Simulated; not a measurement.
# B4Co2Mo, r2SCAN: a self-consistent calculation at fixed positions

Program: an electronic-structure code (development build), plane waves with its own PAW datasets. The cell is a known structure type with other elements put in, then strained and with its atoms displaced. It was generated, and needn't be a real material.

## Input

Lengths are in Å, energies in eV and positions fractional. Keys for the starting density, mixing and convergence are left out.

```yaml
crystal:
  lattice:
    - [-0.011272, 0.0013, 2.890079]
    - [3.030458, -0.013046, -0.011816]
    - [1.494382, 6.256484, -1.448182]
  atoms:
    - { symbol: B, position: [0.919934, 0.561083, 0.87696] }
    - { symbol: B, position: [0.09372, 0.416688, 0.09653] }
    - { symbol: B, position: [0.377026, 0.621399, 0.74416] }
    - { symbol: B, position: [0.625651, 0.378256, 0.252194] }
    - { symbol: Co, position: [0.16149, 0.789759, 0.352906] }
    - { symbol: Co, position: [0.814511, 0.174297, 0.641397] }
    - { symbol: Mo, position: [0.504202, 0.021893, 0.013814] }
kpoints:
  mp_grid: { grid: [6, 6, 3], shift: [0.5, 0.0, 0.0] }
magnetization:
  spin_polarized: false
scf:
  occupations: { method: fermi_dirac }
  lower_state_search: "off"
hamiltonian:
  pseudopotentials: { kind: paw }
  xc: r2scan
basis:
  ecutwfc: 500
```

## Result

- Free energy: -15854.7877 eV per cell, -2264.9697 eV per atom (its zero depends on the PAW datasets)
- Energy extrapolated to zero smearing: -15854.7436 eV per cell
- Valence electrons: 60
- k-points at the start of the run: 54
- Spin: not polarised

Electrons near each atom are the smooth valence density's integral over a sphere (radii in Å: B 1.15, Co 1.39, Mo 1.40). The spheres may overlap, only waves up to 11 Å⁻¹ are summed, and the values aren't ionic charges.

| Atom | Electrons |
|---|---|
| B 1 | 4.35 |
| B 2 | 4.49 |
| B 3 | 3.51 |
| B 4 | 3.59 |
| Co 5 | 17.26 |
| Co 6 | 17.23 |
| Mo 7 | 14.04 |

Long-wave Fourier components of the smooth valence density, as its integral over the cell times exp(-iG·r), in electrons:

| h k l | d, Å | Re | Im |
|---|---|---|---|
| 0 0 1 | 6.263 | -3.70 | -1.07 |
| 0 0 2 | 3.132 | -0.64 | -1.61 |
| 0 1 0 | 2.951 | 11.8 | -0.28 |
| 0 1 1 | 2.940 | 15.7 | -0.49 |
| 1 0 0 | 2.817 | 4.53 | 0.95 |
| 1 0 -1 | 2.816 | 3.76 | -0.18 |
| 0 1 -1 | 2.462 | -14.8 | -2.41 |
| 0 1 2 | 2.443 | -16.1 | -5.52 |
| 1 0 1 | 2.377 | -25.3 | -1.33 |
| 1 0 -2 | 2.375 | -24.3 | -2.08 |
| 1 -1 -1 | 2.100 | 15.1 | -1.81 |
| 0 0 3 | 2.088 | 22.1 | -0.40 |
| 1 1 0 | 2.083 | 14.5 | 4.44 |
| 1 -1 0 | 1.995 | -17.5 | 0.05 |

This state isn't known to be the ground state.
